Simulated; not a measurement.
# AgB6, PBE: a self-consistent calculation at fixed positions

Program: an electronic-structure code (development build), plane waves with its own PAW datasets. The cell is a known structure type with other elements put in, then strained and with its atoms displaced. It was generated, and needn't be a real material.

## Input

Lengths are in Å, energies in eV and positions fractional. Keys for the starting density, mixing and convergence are left out.

```yaml
crystal:
  lattice:
    - [4.100011, -0.020193, 0.017483]
    - [-0.020193, 4.035337, -0.030574]
    - [0.017483, -0.030574, 4.001627]
  atoms:
    - { symbol: Ag, position: [0.496473, 0.500174, 0.507154] }
    - { symbol: B, position: [0.984049, 0.97877, 0.287818] }
    - { symbol: B, position: [0.985692, 0.02479, 0.682265] }
    - { symbol: B, position: [0.285116, 0.980199, 0.998955] }
    - { symbol: B, position: [0.723219, 0.993474, 0.990029] }
    - { symbol: B, position: [0.997308, 0.301765, 0.980559] }
    - { symbol: B, position: [0.007763, 0.70349, 0.988275] }
kpoints:
  mp_grid: { grid: [5, 5, 5], shift: [0.0, 0.5, 0.5] }
magnetization:
  spin_polarized: false
scf:
  occupations: { method: fermi_dirac }
  lower_state_search: "off"
hamiltonian:
  pseudopotentials: { kind: paw }
  xc: pbe
basis:
  ecutwfc: 420
```

## Result

- Free energy: -8522.4167 eV per cell, -1217.4881 eV per atom (its zero depends on the PAW datasets)
- Energy extrapolated to zero smearing: -8522.3764 eV per cell
- Valence electrons: 37
- k-points at the start of the run: 63
- Spin: not polarised

Electrons near each atom are the smooth valence density's integral over a sphere (radii in Å: Ag 1.40, B 1.15). The spheres may overlap, only waves up to 11 Å⁻¹ are summed, and the values aren't ionic charges.

| Atom | Electrons |
|---|---|
| Ag 1 | 17.78 |
| B 2 | 3.87 |
| B 3 | 3.77 |
| B 4 | 3.58 |
| B 5 | 3.80 |
| B 6 | 3.70 |
| B 7 | 3.90 |

Long-wave Fourier components of the smooth valence density, as its integral over the cell times exp(-iG·r), in electrons:

| h k l | d, Å | Re | Im |
|---|---|---|---|
| 1 0 0 | 4.100 | -7.73 | 0.02 |
| 0 1 0 | 4.035 | -8.21 | 0.34 |
| 0 0 1 | 4.001 | -8.22 | 1.07 |
| 1 -1 0 | 2.890 | 13.4 | 0.67 |
| 1 0 1 | 2.876 | 13.5 | -0.23 |
| 0 1 -1 | 2.863 | 12.7 | 0.95 |
| 1 1 0 | 2.862 | 13.7 | 0.54 |
| 1 0 -1 | 2.851 | 13.5 | 0.57 |
| 0 1 1 | 2.820 | 13.4 | -0.35 |
| 1 -1 1 | 2.362 | -12.3 | 0.01 |
| 1 1 -1 | 2.333 | -11.7 | -0.54 |
| 1 -1 -1 | 2.324 | -11.4 | -0.59 |
| 1 1 1 | 2.322 | -11.2 | 0.17 |
| 2 0 0 | 2.050 | 10.2 | 0.67 |

This state isn't known to be the ground state.
